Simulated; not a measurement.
# Ag2C2I2, PBE with spin-orbit coupling: a self-consistent calculation at fixed positions

Program: an electronic-structure code (development build), plane waves with its own PAW datasets. The cell is a known structure type with other elements put in, at an estimated volume. It was generated, and needn't be a real material.

## Input

Lengths are in Å, energies in eV and positions fractional. Keys for the starting density, mixing and convergence are left out.

```yaml
crystal:
  lattice:
    - [3.81121, 0.0, 0.0]
    - [0.0, 3.81121, 0.0]
    - [0.0, 0.0, 8.686897]
  atoms:
    - { symbol: Ag, position: [0.0, 0.5, 0.132] }
    - { symbol: Ag, position: [0.5, 0.0, 0.868] }
    - { symbol: C, position: [0.0, 0.0, 0.0] }
    - { symbol: C, position: [0.5, 0.5, 0.0] }
    - { symbol: I, position: [0.0, 0.5, 0.667] }
    - { symbol: I, position: [0.5, 0.0, 0.333] }
kpoints:
  mp_grid: { grid: [5, 5, 2], shift: [0.5, 0.5, 0.5] }
magnetization:
  noncollinear: true
  spin_orbit: true
scf:
  occupations: { method: cold, width: 0.0192 }
hamiltonian:
  pseudopotentials: { kind: paw_fr }
  xc: pbe
basis:
  ecutwfc: 420
```

## Result

- Free energy: -30710.0728 eV per cell, -5118.3455 eV per atom (its zero depends on the PAW datasets)
- Energy extrapolated to zero smearing: -30710.0725 eV per cell
- Valence electrons: 80
- k-points at the start of the run: 6
- Spin: spinor wavefunctions, with every site's spin moment under 0.01 μB

Electrons near each atom are the smooth valence density's integral over a sphere (radii in Å: Ag 1.40, C 1.06, I 1.40). The spheres may overlap, only waves up to 11 Å⁻¹ are summed, and the values aren't ionic charges.

| Atom | Electrons |
|---|---|
| Ag 1 | 18.18 |
| Ag 2 | 18.18 |
| C 3 | 3.35 |
| C 4 | 3.35 |
| I 5 | 15.01 |
| I 6 | 15.01 |

Long-wave Fourier components of the smooth valence density, as its integral over the cell times exp(-iG·r), in electrons:

| h k l | d, Å | Re | Im |
|---|---|---|---|
| 0 0 1 | 8.687 | 15.9 | 0.00 |
| 0 0 2 | 4.343 | -9.64 | 0.00 |
| 0 1 1 | 3.490 | 0.00 | 0.61 |
| 0 1 -1 | 3.490 | 0.00 | -0.61 |
| 1 0 1 | 3.490 | 0.00 | -0.61 |
| 1 0 -1 | 3.490 | 0.00 | 0.61 |
| 0 0 3 | 2.896 | 4.49 | 0.00 |
| 0 1 2 | 2.865 | 0.00 | 40.9 |
| 0 1 -2 | 2.865 | 0.00 | -40.9 |
| 1 0 2 | 2.865 | 0.00 | -40.9 |
| 1 0 -2 | 2.865 | 0.00 | 40.9 |
| 1 1 0 | 2.695 | -37.4 | 0.00 |
| 1 -1 0 | 2.695 | -37.4 | 0.00 |
| 1 1 1 | 2.574 | -2.69 | 0.00 |

A later search on this cell and these settings reached a state 1.1 meV per atom lower, so the state above isn't the ground state.
